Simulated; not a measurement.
# V4Cl4O4, PBE +U: a self-consistent calculation at fixed positions

Program: an electronic-structure code (development build), plane waves with its own PAW datasets. The cell matches entry 2106692 of the Crystallography Open Database, at 0.991 times its volume per atom.

## Input

Lengths are in Å, energies in eV and positions fractional. Keys for the starting density, mixing and convergence are left out.

```yaml
crystal:
  lattice:
    - [7.53760069, 0.0, 0.0]
    - [0.0, 3.29022252, 0.0]
    - [0.0, 0.0, 7.88656369]
  atoms:
    - { symbol: V, position: [0.0, 0.5, 0.1148] }
    - { symbol: V, position: [0.5, 0.5, 0.1148] }
    - { symbol: V, position: [0.25, 0.0, 0.8852] }
    - { symbol: V, position: [0.75, 0.0, 0.8852] }
    - { symbol: Cl, position: [0.0, 0.0, 0.3279] }
    - { symbol: Cl, position: [0.5, 0.0, 0.3279] }
    - { symbol: Cl, position: [0.25, 0.5, 0.6721] }
    - { symbol: Cl, position: [0.75, 0.5, 0.6721] }
    - { symbol: O, position: [0.0, 0.0, 0.9542] }
    - { symbol: O, position: [0.5, 0.0, 0.9542] }
    - { symbol: O, position: [0.25, 0.5, 0.0458] }
    - { symbol: O, position: [0.75, 0.5, 0.0458] }
kpoints:
  mp_grid: { grid: [3, 6, 3], shift: [0.5, 0.0, 0.5] }
magnetization:
  spin_polarized: true
scf:
  occupations: { method: fermi_dirac }
hamiltonian:
  pseudopotentials: { kind: paw }
  xc: pbe
  hubbard:
    projectors: all-electron-ortho-atomic
    sites: [{ species: V, l: d, u_eff: 5.41 }]
basis:
  ecutwfc: 420
```

## Result

- Free energy: -18236.6962 eV per cell, -1519.7247 eV per atom (its zero depends on the PAW datasets)
- Energy extrapolated to zero smearing: -18236.6962 eV per cell
- Valence electrons: 104
- k-points at the start of the run: 28 (the crystal's symmetry wasn't imposed)
- Spin: collinear
- Total spin moment of the cell: about 0.0 μB

Electrons near each atom are the smooth valence density's integral over a sphere (radii in Å: V 1.40, Cl 1.28, O 0.95). The spheres may overlap, only waves up to 11 Å⁻¹ are summed, and the values aren't ionic charges. The spin moments are the program's own, from other spheres that don't overlap.

| Atom | Electrons | Spin moment, μB |
|---|---|---|
| V 1 | 12.56 | -1.54 |
| V 2 | 12.56 | 1.54 |
| V 3 | 12.56 | -1.54 |
| V 4 | 12.56 | 1.54 |
| Cl 5 | 6.32 | 0.01 |
| Cl 6 | 6.32 | -0.01 |
| Cl 7 | 6.32 | 0.01 |
| Cl 8 | 6.32 | -0.01 |
| O 9 | 5.83 | 0.01 |
| O 10 | 5.83 | -0.01 |
| O 11 | 5.83 | 0.01 |
| O 12 | 5.83 | -0.01 |

Long-wave Fourier components of the smooth valence density, as its integral over the cell times exp(-iG·r), in electrons:

| h k l | d, Å | Re | Im |
|---|---|---|---|
| 0 0 1 | 7.887 | 45.9 | 0.00 |
| 0 0 2 | 3.943 | 11.6 | 0.00 |
| 2 0 1 | 3.401 | 0.00 | -32.5 |
| 2 0 -1 | 3.401 | 0.00 | 32.5 |
| 0 1 1 | 3.037 | 0.00 | 14.0 |
| 0 1 -1 | 3.037 | 0.00 | -14.0 |
| 2 0 2 | 2.724 | 0.00 | -11.5 |
| 2 0 -2 | 2.724 | 0.00 | 11.4 |
| 0 0 3 | 2.629 | 5.33 | 0.00 |
| 0 1 2 | 2.526 | 0.00 | 45.7 |
| 0 1 -2 | 2.526 | 0.00 | -45.7 |
| 2 1 0 | 2.479 | -2.56 | 0.00 |
| 2 -1 0 | 2.479 | -2.56 | 0.00 |
| 2 1 1 | 2.365 | -10.2 | 0.00 |

This state isn't known to be the ground state.
